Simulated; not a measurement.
# O4F4In3, PBEsol: a self-consistent calculation at fixed positions

Program: an electronic-structure code (development build), plane waves with its own PAW datasets. The cell is a crystal's, with a point defect. It was generated, and needn't be a real material.

## Input

Lengths are in Å, energies in eV and positions fractional. Keys for the starting density, mixing and convergence are left out.

```yaml
crystal:
  lattice:
    - [-4.234584, 0.02057, 3.537635]
    - [4.244214, -0.005774, 3.549068]
    - [-0.011241, 5.146964, 3.554058]
  atoms:
    - { symbol: O, position: [0.715297, 0.013417, 0.512703] }
    - { symbol: O, position: [0.009802, 0.229861, 0.979235] }
    - { symbol: O, position: [0.209881, 0.975743, 0.515066] }
    - { symbol: O, position: [0.964022, 0.790139, 0.045317] }
    - { symbol: F, position: [0.501897, 0.542732, 0.960172] }
    - { symbol: F, position: [0.978847, 0.492849, 0.503237] }
    - { symbol: F, position: [0.510713, 0.527669, 0.514648] }
    - { symbol: F, position: [0.473058, 0.969523, 0.033655] }
    - { symbol: In, position: [0.067226, 0.92296, 0.275] }
    - { symbol: In, position: [0.356767, 0.682484, 0.737508] }
    - { symbol: In, position: [0.928808, 0.075779, 0.744209] }
kpoints:
  mp_grid: { grid: [4, 4, 4], shift: [0.5, 0.0, 0.5] }
magnetization:
  spin_polarized: false
scf:
  occupations: { method: fermi_dirac }
  lower_state_search: "off"
hamiltonian:
  pseudopotentials: { kind: paw }
  xc: pbesol
basis:
  ecutwfc: 420
```

## Result

- Free energy: -22012.9177 eV per cell, -2001.1743 eV per atom (its zero depends on the PAW datasets)
- Energy extrapolated to zero smearing: -22012.7363 eV per cell
- Valence electrons: 91
- k-points at the start of the run: 32
- Spin: not polarised

Electrons near each atom are the smooth valence density's integral over a sphere (radii in Å: O 0.95, F 0.96, In 1.40). The spheres may overlap, only waves up to 11 Å⁻¹ are summed, and the values aren't ionic charges.

| Atom | Electrons |
|---|---|
| O 1 | 5.51 |
| O 2 | 5.45 |
| O 3 | 5.61 |
| O 4 | 5.46 |
| F 5 | 6.71 |
| F 6 | 6.68 |
| F 7 | 6.68 |
| F 8 | 6.67 |
| In 9 | 11.76 |
| In 10 | 12.07 |
| In 11 | 11.71 |

Long-wave Fourier components of the smooth valence density, as its integral over the cell times exp(-iG·r), in electrons:

| h k l | d, Å | Re | Im |
|---|---|---|---|
| 0 0 1 | 5.139 | -3.42 | 11.4 |
| 1 0 1 | 4.816 | -3.96 | -7.96 |
| 0 1 0 | 4.813 | 13.6 | 13.1 |
| 0 1 1 | 4.810 | 4.76 | -6.75 |
| 1 0 0 | 4.787 | 9.63 | -6.32 |
| 1 -1 0 | 4.239 | 9.26 | 10.5 |
| 1 1 1 | 3.543 | 2.05 | 9.78 |
| 1 -1 1 | 3.280 | -18.7 | 1.14 |
| 1 -1 -1 | 3.260 | 24.5 | 3.65 |
| 1 1 2 | 2.923 | -17.4 | 0.24 |
| 1 1 0 | 2.912 | 23.5 | -6.83 |
| 1 0 2 | 2.907 | -9.63 | 7.64 |
| 0 1 -1 | 2.901 | 1.28 | 5.56 |
| 0 1 2 | 2.899 | -6.89 | -7.36 |

This state isn't known to be the ground state.
